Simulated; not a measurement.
# C2Li2, r2SCAN: a self-consistent calculation at fixed positions

Program: an electronic-structure code (development build), plane waves with its own PAW datasets. The cell is strained, with displaced atoms. It was generated, and needn't be a real material.

## Input

Lengths are in Å, energies in eV and positions fractional. Keys for the starting density, mixing and convergence are left out.

```yaml
crystal:
  lattice:
    - [-1.715228, 2.323938, 2.698886]
    - [3.609692, 0.074326, 0.054373]
    - [1.813554, 2.341778, -2.648669]
  atoms:
    - { symbol: C, position: [0.12262, 0.997899, 0.123592] }
    - { symbol: C, position: [0.878283, 0.999907, 0.872455] }
    - { symbol: Li, position: [0.731921, 0.249576, 0.257548] }
    - { symbol: Li, position: [0.261286, 0.766965, 0.7305] }
kpoints:
  mp_grid: { grid: [5, 6, 5], shift: [0.0, 0.0, 0.5] }
magnetization:
  spin_polarized: false
scf:
  occupations: { method: cold, width: 0.0346 }
  lower_state_search: "off"
hamiltonian:
  pseudopotentials: { kind: paw }
  xc: r2scan
basis:
  ecutwfc: 500
```

## Result

- Free energy: -913.4684 eV per cell, -228.3671 eV per atom (its zero depends on the PAW datasets)
- Energy extrapolated to zero smearing: -913.4684 eV per cell
- Valence electrons: 14
- k-points at the start of the run: 76
- Spin: not polarised

Electrons near each atom are the smooth valence density's integral over a sphere (radii in Å: C 1.06, Li 1.40). The spheres may overlap, only waves up to 11 Å⁻¹ are summed, and the values aren't ionic charges.

| Atom | Electrons |
|---|---|
| C 1 | 4.54 |
| C 2 | 4.54 |
| Li 3 | 2.99 |
| Li 4 | 3.00 |

Long-wave Fourier components of the smooth valence density, as the integral over the cell of the density times exp(-iG·r), in electrons:

| h k l | d, Å | Re | Im |
|---|---|---|---|
| 1 0 0 | 3.565 | 3.61 | -0.02 |
| 0 0 1 | 3.494 | 3.48 | 0.03 |
| 0 1 0 | 3.040 | 5.23 | 0.03 |
| 1 -1 -1 | 2.959 | 5.32 | -0.10 |
| 0 1 1 | 2.911 | -0.43 | 0.11 |
| 1 -1 0 | 2.797 | -0.47 | -0.30 |
| 1 0 -1 | 2.700 | 0.90 | -0.01 |
| 1 0 1 | 2.331 | 3.33 | 0.19 |
| 1 1 0 | 2.016 | 4.80 | -0.09 |
| 0 1 -1 | 1.953 | 4.56 | -0.27 |
| 1 -1 -2 | 1.944 | 4.49 | -0.06 |
| 2 -1 -1 | 1.932 | 4.55 | 0.12 |
| 1 1 1 | 1.893 | 0.29 | 0.01 |
| 0 1 2 | 1.852 | 0.41 | 0.01 |

This state isn't known to be the ground state.
